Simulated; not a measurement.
# SnMn3N, r2SCAN: a self-consistent calculation at fixed positions

Program: an electronic-structure code (development build), plane waves with its own PAW datasets. The cell is strained, with displaced atoms. It was generated, and needn't be a real material.

## Input

Lengths are in Å, energies in eV and positions fractional. Keys for the starting density, mixing and convergence are left out.

```yaml
crystal:
  lattice:
    - [3.872802, -0.063659, 0.097304]
    - [-0.063659, 3.974124, 0.026407]
    - [0.097304, 0.026407, 3.947664]
  atoms:
    - { symbol: Sn, position: [0.967648, 0.034731, 0.029698] }
    - { symbol: Mn, position: [0.956578, 0.515102, 0.464267] }
    - { symbol: Mn, position: [0.480742, 0.019199, 0.496303] }
    - { symbol: Mn, position: [0.469809, 0.488719, 0.00689] }
    - { symbol: "N", position: [0.470326, 0.50346, 0.507766] }
kpoints:
  mp_grid: { grid: [5, 5, 5], shift: [0.0, 0.0, 0.0] }
magnetization:
  spin_polarized: false
scf:
  occupations: { method: fermi_dirac, width: 0.1353 }
  lower_state_search: "off"
hamiltonian:
  pseudopotentials: { kind: paw }
  xc: r2scan
basis:
  ecutwfc: 500
```

## Result

- Free energy: -18134.0847 eV per cell, -3626.8169 eV per atom (its zero depends on the PAW datasets)
- Energy extrapolated to zero smearing: -18133.8782 eV per cell
- Valence electrons: 64
- k-points at the start of the run: 63
- Spin: not polarised

Electrons near each atom are the smooth valence density's integral over a sphere (radii in Å: Sn 1.40, Mn 1.40, N 1.02). The spheres may overlap, only waves up to 11 Å⁻¹ are summed, and the values aren't ionic charges.

| Atom | Electrons |
|---|---|
| Sn 1 | 12.54 |
| Mn 2 | 15.18 |
| Mn 3 | 15.04 |
| Mn 4 | 15.07 |
| N 5 | 5.15 |

Long-wave Fourier components of the smooth valence density, as its integral over the cell times exp(-iG·r), in electrons:

| h k l | d, Å | Re | Im |
|---|---|---|---|
| 0 1 0 | 3.972 | -6.17 | -3.28 |
| 0 0 1 | 3.944 | -5.80 | -5.18 |
| 1 0 0 | 3.868 | -6.18 | 0.83 |
| 1 0 1 | 2.833 | 2.02 | -4.33 |
| 0 1 1 | 2.819 | 0.11 | -1.26 |
| 1 -1 0 | 2.818 | 0.94 | -1.06 |
| 0 1 -1 | 2.779 | 0.40 | -3.01 |
| 1 1 0 | 2.727 | 0.46 | 1.20 |
| 1 0 -1 | 2.695 | 0.23 | 1.74 |
| 1 -1 1 | 2.322 | 27.6 | 8.79 |
| 1 1 1 | 2.292 | 28.2 | 3.86 |
| 1 -1 -1 | 2.265 | 27.4 | 7.21 |
| 1 1 -1 | 2.197 | 27.6 | 2.36 |
| 0 2 0 | 1.986 | 28.6 | -4.43 |

This state isn't known to be the ground state.
